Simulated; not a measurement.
# In8Ca8, r2SCAN: a self-consistent calculation at fixed positions

Program: an electronic-structure code (development build), plane waves with its own PAW datasets. The cell is a slab in vacuum. It was generated, and needn't be a real material.

## Input

Lengths are in Å, energies in eV and positions fractional. Keys for the starting density, mixing and convergence are left out.

```yaml
crystal:
  lattice:
    - [6.37361, 0.0, 0.0]
    - [-0.014002, 4.254522, 0.0]
    - [0.0, 0.0, 34.30340025]
  atoms:
    - { symbol: In, position: [0.046156, 0.78357, 0.27105162] }
    - { symbol: In, position: [0.775676, 0.780016, 0.39836233] }
    - { symbol: In, position: [0.427116, 0.752022, 0.53912921] }
    - { symbol: In, position: [0.139657, 0.772717, 0.67428643] }
    - { symbol: In, position: [0.794125, 0.179032, 0.24778885] }
    - { symbol: In, position: [0.501996, 0.254774, 0.38626106] }
    - { symbol: In, position: [0.230514, 0.29257, 0.51939075] }
    - { symbol: In, position: [0.895261, 0.323094, 0.65380703] }
    - { symbol: Ca, position: [0.535889, 0.716704, 0.31078427] }
    - { symbol: Ca, position: [0.249826, 0.74517, 0.44779999] }
    - { symbol: Ca, position: [0.956654, 0.782166, 0.57430845] }
    - { symbol: Ca, position: [0.626008, 0.7473, 0.71480907] }
    - { symbol: Ca, position: [0.031033, 0.276262, 0.34224213] }
    - { symbol: Ca, position: [0.686493, 0.290003, 0.48187044] }
    - { symbol: Ca, position: [0.408744, 0.217458, 0.61755666] }
    - { symbol: Ca, position: [0.108495, 0.259407, 0.75221115] }
kpoints:
  mp_grid: { grid: [3, 4, 1], shift: [0.5, 0.5, 0.0] }
magnetization:
  spin_polarized: false
scf:
  occupations: { method: fermi_dirac }
  lower_state_search: "off"
hamiltonian:
  pseudopotentials: { kind: paw }
  xc: r2scan
efield:
  axis: 3
  dipole_correction: true
basis:
  ecutwfc: 500
```

## Result

- Free energy: -59470.2814 eV per cell, -3716.8926 eV per atom (its zero depends on the PAW datasets)
- Energy extrapolated to zero smearing: -59470.0449 eV per cell
- Valence electrons: 184
- k-points at the start of the run: 6
- Spin: not polarised

Electrons near each atom are the smooth valence density's integral over a sphere (radii in Å: In 1.40, Ca 1.40). The spheres may overlap, only waves up to 11 Å⁻¹ are summed, and the values aren't ionic charges.

| Atom | Electrons |
|---|---|
| In 1 | 11.57 |
| In 2 | 11.55 |
| In 3 | 11.76 |
| In 4 | 11.61 |
| In 5 | 11.49 |
| In 6 | 11.57 |
| In 7 | 11.77 |
| In 8 | 11.60 |
| Ca 9 | 8.34 |
| Ca 10 | 8.35 |
| Ca 11 | 8.32 |
| Ca 12 | 8.28 |
| Ca 13 | 8.36 |
| Ca 14 | 8.33 |
| Ca 15 | 8.33 |
| Ca 16 | 8.26 |

Long-wave Fourier components of the smooth valence density, as its integral over the cell times exp(-iG·r), in electrons:

| h k l | d, Å | Re | Im |
|---|---|---|---|
| 0 0 1 | 34.303 | -107 | -6.15 |
| 0 0 2 | 17.152 | -13.4 | -1.28 |
| 0 0 3 | 11.434 | 32.1 | 7.02 |
| 0 0 4 | 8.576 | 12.9 | 1.70 |
| 0 0 5 | 6.861 | -17.7 | -5.39 |
| 1 0 0 | 6.374 | 10.2 | -1.16 |
| 1 0 1 | 6.266 | 25.8 | 12.7 |
| 1 0 -1 | 6.266 | -12.0 | 3.36 |
| 1 0 2 | 5.974 | -38.6 | -28.1 |
| 1 0 -2 | 5.974 | -15.0 | -3.95 |
| 0 0 6 | 5.717 | -5.64 | -12.8 |
| 1 0 3 | 5.567 | 17.2 | 24.3 |
| 1 0 -3 | 5.567 | 11.8 | 0.23 |
| 1 0 4 | 5.115 | -5.14 | -5.22 |

This state isn't known to be the ground state.
